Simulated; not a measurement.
# GeMnPd2, r2SCAN: a self-consistent calculation at fixed positions

Program: an electronic-structure code (development build), plane waves with its own PAW datasets. The cell is a known structure type with other elements put in, at an estimated volume. It was generated, and needn't be a real material.

## Input

Lengths are in Å, energies in eV and positions fractional. Keys for the starting density, mixing and convergence are left out.

```yaml
crystal:
  lattice:
    - [0.0, 3.001, 3.001]
    - [3.001, 0.0, 3.001]
    - [3.001, 3.001, 0.0]
  atoms:
    - { symbol: Ge, position: [0.0, 0.0, 0.0] }
    - { symbol: Mn, position: [0.5, 0.5, 0.5] }
    - { symbol: Pd, position: [0.25, 0.25, 0.25] }
    - { symbol: Pd, position: [0.75, 0.75, 0.75] }
kpoints:
  mp_grid: { grid: [5, 5, 5], shift: [0.0, 0.0, 0.0] }
magnetization:
  spin_polarized: false
scf:
  occupations: { method: fermi_dirac, width: 0.0678 }
  lower_state_search: "off"
hamiltonian:
  pseudopotentials: { kind: paw }
  xc: r2scan
basis:
  ecutwfc: 500
```

## Result

- Free energy: -22177.1689 eV per cell, -5544.2922 eV per atom (its zero depends on the PAW datasets)
- Energy extrapolated to zero smearing: -22177.1188 eV per cell
- Valence electrons: 65
- k-points at the start of the run: 10
- Spin: not polarised

Electrons near each atom are the smooth valence density's integral over a sphere (radii in Å: Ge 1.40, Mn 1.40, Pd 1.40). The spheres may overlap, only waves up to 11 Å⁻¹ are summed, and the values aren't ionic charges.

| Atom | Electrons |
|---|---|
| Ge 1 | 13.24 |
| Mn 2 | 14.60 |
| Pd 3 | 17.66 |
| Pd 4 | 17.66 |

Long-wave Fourier components of the smooth valence density, as the integral over the cell of the density times exp(-iG·r), in electrons:

| h k l | d, Å | Re | Im |
|---|---|---|---|
| 1 1 1 | 3.465 | -0.89 | 0.00 |
| 0 0 1 | 3.465 | -0.89 | 0.00 |
| 0 1 0 | 3.465 | -0.89 | 0.00 |
| 1 0 0 | 3.465 | -0.89 | 0.00 |
| 0 1 1 | 3.001 | -3.28 | 0.00 |
| 1 0 1 | 3.001 | -3.28 | 0.00 |
| 1 1 0 | 3.001 | -3.28 | 0.00 |
| 1 1 2 | 2.122 | 31.7 | 0.00 |
| 1 2 1 | 2.122 | 31.7 | 0.00 |
| 1 -1 0 | 2.122 | 31.7 | 0.00 |
| 2 1 1 | 2.122 | 31.7 | 0.00 |
| 0 1 -1 | 2.122 | 31.7 | 0.00 |
| 1 0 -1 | 2.122 | 31.7 | 0.00 |
| 0 1 2 | 1.810 | -0.04 | 0.00 |

This state isn't known to be the ground state. Spin polarisation was switched off, and a magnetic state may lie much lower.
